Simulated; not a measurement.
# HF2Na, PBE: a self-consistent calculation at fixed positions

Program: an electronic-structure code (development build), plane waves with its own PAW datasets. The cell is strained, with displaced atoms. It was generated, and needn't be a real material.

## Input

Lengths are in Å, energies in eV and positions fractional. Keys for the starting density, mixing and convergence are left out.

```yaml
crystal:
  lattice:
    - [1.660945, 2.853215, -0.010919]
    - [-1.76639, 2.914094, -0.0396]
    - [0.072987, -1.960914, 4.688476]
  atoms:
    - { symbol: H, position: [0.509534, 0.508737, 0.515378] }
    - { symbol: F, position: [0.392337, 0.431855, 0.275167] }
    - { symbol: F, position: [0.58781, 0.562954, 0.743563] }
    - { symbol: Na, position: [0.021218, 0.008832, 0.987474] }
kpoints:
  mp_grid: { grid: [6, 6, 4], shift: [0.5, 0.5, 0.5] }
magnetization:
  spin_polarized: false
scf:
  occupations: { method: fermi_dirac, width: 0.0354 }
  lower_state_search: "off"
hamiltonian:
  pseudopotentials: { kind: paw }
  xc: pbe
basis:
  ecutwfc: 420
```

## Result

- Free energy: -3122.2831 eV per cell, -780.5708 eV per atom (its zero depends on the PAW datasets)
- Energy extrapolated to zero smearing: -3122.2831 eV per cell
- Valence electrons: 24
- k-points at the start of the run: 72
- Spin: not polarised

Electrons near each atom are the smooth valence density's integral over a sphere (radii in Å: H 0.66, F 0.96, Na 1.40). The spheres may overlap, only waves up to 11 Å⁻¹ are summed, and the values aren't ionic charges.

| Atom | Electrons |
|---|---|
| H 1 | 1.05 |
| F 2 | 6.79 |
| F 3 | 6.83 |
| Na 4 | 8.44 |

Long-wave Fourier components of the smooth valence density, as its integral over the cell times exp(-iG·r), in electrons:

| h k l | d, Å | Re | Im |
|---|---|---|---|
| 0 0 1 | 4.671 | 5.70 | 0.70 |
| 0 1 0 | 2.913 | -3.83 | -0.51 |
| 1 0 0 | 2.842 | -2.71 | -1.39 |
| 1 1 -1 | 2.832 | -3.71 | -3.05 |
| 0 1 -1 | 2.774 | 12.0 | -0.46 |
| 1 0 -1 | 2.674 | 13.3 | -0.50 |
| 1 1 0 | 2.650 | 11.9 | -0.81 |
| 0 0 2 | 2.335 | -2.96 | 1.95 |
| 0 1 1 | 2.250 | 3.35 | 0.20 |
| 1 1 -2 | 2.244 | 2.78 | -2.52 |
| 1 0 1 | 2.239 | 1.67 | -0.39 |
| 0 1 -2 | 2.069 | 11.8 | -0.30 |
| 1 0 -2 | 2.010 | 10.3 | -0.60 |
| 1 1 1 | 1.993 | 11.4 | -0.39 |

This state isn't known to be the ground state.
